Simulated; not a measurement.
# AlO3H3, BLYP: a self-consistent calculation at fixed positions

Program: an electronic-structure code (development build), plane waves with its own PAW datasets. The system is an isolated atom, molecule or cluster in a periodic box.

## Input

Lengths are in Å, energies in eV and positions fractional. Keys for the starting density, mixing and convergence are left out.

```yaml
crystal:
  lattice:
    - [12.71985, 0.0, 0.0]
    - [0.0, 12.71985, 0.0]
    - [0.0, 0.0, 12.71985]
  atoms:
    - { symbol: Al, position: [0.5, 0.5, 0.5] }
    - { symbol: O, position: [0.633679348, 0.5, 0.554917724] }
    - { symbol: H, position: [0.637204897, 0.5, 0.631159824] }
    - { symbol: O, position: [0.433160326, 0.615769711, 0.554917724] }
    - { symbol: H, position: [0.431397551, 0.618822927, 0.631159824] }
    - { symbol: O, position: [0.433160326, 0.384230289, 0.554917724] }
    - { symbol: H, position: [0.431397551, 0.381177073, 0.631159824] }
kpoints:
  mp_grid: { grid: [1, 1, 1], shift: [0.0, 0.0, 0.0] }
magnetization:
  spin_polarized: false
scf:
  occupations: { method: fermi_dirac }
  lower_state_search: "off"
hamiltonian:
  pseudopotentials: { kind: paw }
  xc: blyp
basis:
  ecutwfc: 420
```

## Result

- Free energy: -2296.6149 eV per cell, -328.0878 eV per atom (its zero depends on the PAW datasets)
- Energy extrapolated to zero smearing: -2296.6116 eV per cell
- Valence electrons: 24
- k-points at the start of the run: 1
- Spin: not polarised

Electrons near each atom are the smooth valence density's integral over a sphere (radii in Å: Al 1.40, O 0.95, H 0.66). The spheres may overlap, only waves up to 11 Å⁻¹ are summed, and the values aren't ionic charges.

| Atom | Electrons |
|---|---|
| Al 1 | 2.85 |
| O 2 | 5.83 |
| H 3 | 1.03 |
| O 4 | 5.83 |
| H 5 | 1.03 |
| O 6 | 5.83 |
| H 7 | 1.03 |

Long-wave Fourier components of the smooth valence density, as its integral over the cell times exp(-iG·r), in electrons:

| h k l | d, Å | Re | Im |
|---|---|---|---|
| 0 0 1 | 12.720 | -21.6 | 8.28 |
| 0 1 0 | 12.720 | -19.6 | 0.00 |
| 1 0 0 | 12.720 | -19.6 | -0.51 |
| 0 1 1 | 8.994 | 17.7 | -6.74 |
| 0 1 -1 | 8.994 | 17.7 | 6.74 |
| 1 0 1 | 8.994 | 17.9 | -6.29 |
| 1 0 -1 | 8.994 | 17.5 | 7.21 |
| 1 1 0 | 8.994 | 15.8 | -0.96 |
| 1 -1 0 | 8.994 | 15.8 | -0.96 |
| 1 1 1 | 7.344 | -13.9 | 6.25 |
| 1 1 -1 | 7.344 | -14.6 | -4.53 |
| 1 -1 1 | 7.344 | -13.9 | 6.25 |
| 1 -1 -1 | 7.344 | -14.6 | -4.53 |
| 0 0 2 | 6.360 | 15.6 | -13.9 |

This state isn't known to be the ground state.
